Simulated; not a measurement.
# Nd4Sn2Zn10, PBE: a self-consistent calculation at fixed positions

Program: an electronic-structure code (development build), plane waves with its own PAW datasets. The cell is strained, with displaced atoms. It was generated, and needn't be a real material.

## Input

Lengths are in Å, energies in eV and positions fractional. Keys for the starting density, mixing and convergence are left out.

```yaml
crystal:
  lattice:
    - [4.605073, 0.03694, -0.019733]
    - [2.234001, -8.421441, -0.036517]
    - [0.040207, -0.029269, -9.298858]
  atoms:
    - { symbol: Nd, position: [0.82848, 0.385874, 0.75588] }
    - { symbol: Nd, position: [0.225707, 0.573233, 0.250923] }
    - { symbol: Nd, position: [0.986, 0.011185, 0.028998] }
    - { symbol: Nd, position: [0.977949, 0.003275, 0.489176] }
    - { symbol: Sn, position: [0.460729, 0.103445, 0.749904] }
    - { symbol: Sn, position: [0.58216, 0.894586, 0.247224] }
    - { symbol: Zn, position: [0.171948, 0.622079, 0.901026] }
    - { symbol: Zn, position: [0.821429, 0.381471, 0.39269] }
    - { symbol: Zn, position: [0.824848, 0.368984, 0.106331] }
    - { symbol: Zn, position: [0.224742, 0.625254, 0.604318] }
    - { symbol: Zn, position: [0.362517, 0.288861, 0.972516] }
    - { symbol: Zn, position: [0.626464, 0.668526, 0.468804] }
    - { symbol: Zn, position: [0.682514, 0.684185, 0.015388] }
    - { symbol: Zn, position: [0.324757, 0.310897, 0.510882] }
    - { symbol: Zn, position: [0.601882, 0.797815, 0.74748] }
    - { symbol: Zn, position: [0.39738, 0.194412, 0.249653] }
kpoints:
  mp_grid: { grid: [4, 2, 2], shift: [0.0, 0.0, 0.5] }
magnetization:
  spin_polarized: false
scf:
  occupations: { method: fermi_dirac }
  lower_state_search: "off"
hamiltonian:
  pseudopotentials: { kind: paw }
  xc: pbe
basis:
  ecutwfc: 420
```

## Result

- Free energy: -74561.6515 eV per cell, -4660.1032 eV per atom (its zero depends on the PAW datasets)
- Energy extrapolated to zero smearing: -74560.3180 eV per cell
- Valence electrons: 204
- k-points at the start of the run: 8
- Spin: not polarised

Electrons near each atom are the smooth valence density's integral over a sphere (radii in Å: Nd 1.40, Sn 1.40, Zn 1.40). The spheres may overlap, only waves up to 11 Å⁻¹ are summed, and the values aren't ionic charges.

| Atom | Electrons |
|---|---|
| Nd 1 | 11.47 |
| Nd 2 | 11.51 |
| Nd 3 | 11.44 |
| Nd 4 | 11.42 |
| Sn 5 | 12.38 |
| Sn 6 | 12.40 |
| Zn 7 | 11.17 |
| Zn 8 | 11.31 |
| Zn 9 | 11.24 |
| Zn 10 | 11.19 |
| Zn 11 | 11.29 |
| Zn 12 | 11.31 |
| Zn 13 | 11.25 |
| Zn 14 | 11.28 |
| Zn 15 | 11.12 |
| Zn 16 | 11.26 |

Long-wave Fourier components of the smooth valence density, as its integral over the cell times exp(-iG·r), in electrons:

| h k l | d, Å | Re | Im |
|---|---|---|---|
| 0 0 1 | 9.299 | 0.58 | -4.37 |
| 0 1 0 | 8.439 | -17.5 | -4.85 |
| 0 1 1 | 6.269 | -4.59 | -1.66 |
| 0 1 -1 | 6.229 | 8.99 | -0.56 |
| 0 0 2 | 4.649 | 6.64 | 1.75 |
| 1 0 0 | 4.460 | -17.9 | 2.73 |
| 1 1 0 | 4.424 | -19.9 | 0.67 |
| 0 2 0 | 4.220 | -12.7 | -4.83 |
| 0 1 2 | 4.083 | -11.0 | -4.47 |
| 0 1 -2 | 4.061 | -12.7 | 5.34 |
| 1 0 1 | 4.032 | 8.90 | 2.06 |
| 1 0 -1 | 4.011 | -1.79 | 5.65 |
| 1 1 1 | 4.011 | -8.39 | 1.75 |
| 1 1 -1 | 3.979 | -1.54 | 3.71 |

This state isn't known to be the ground state.
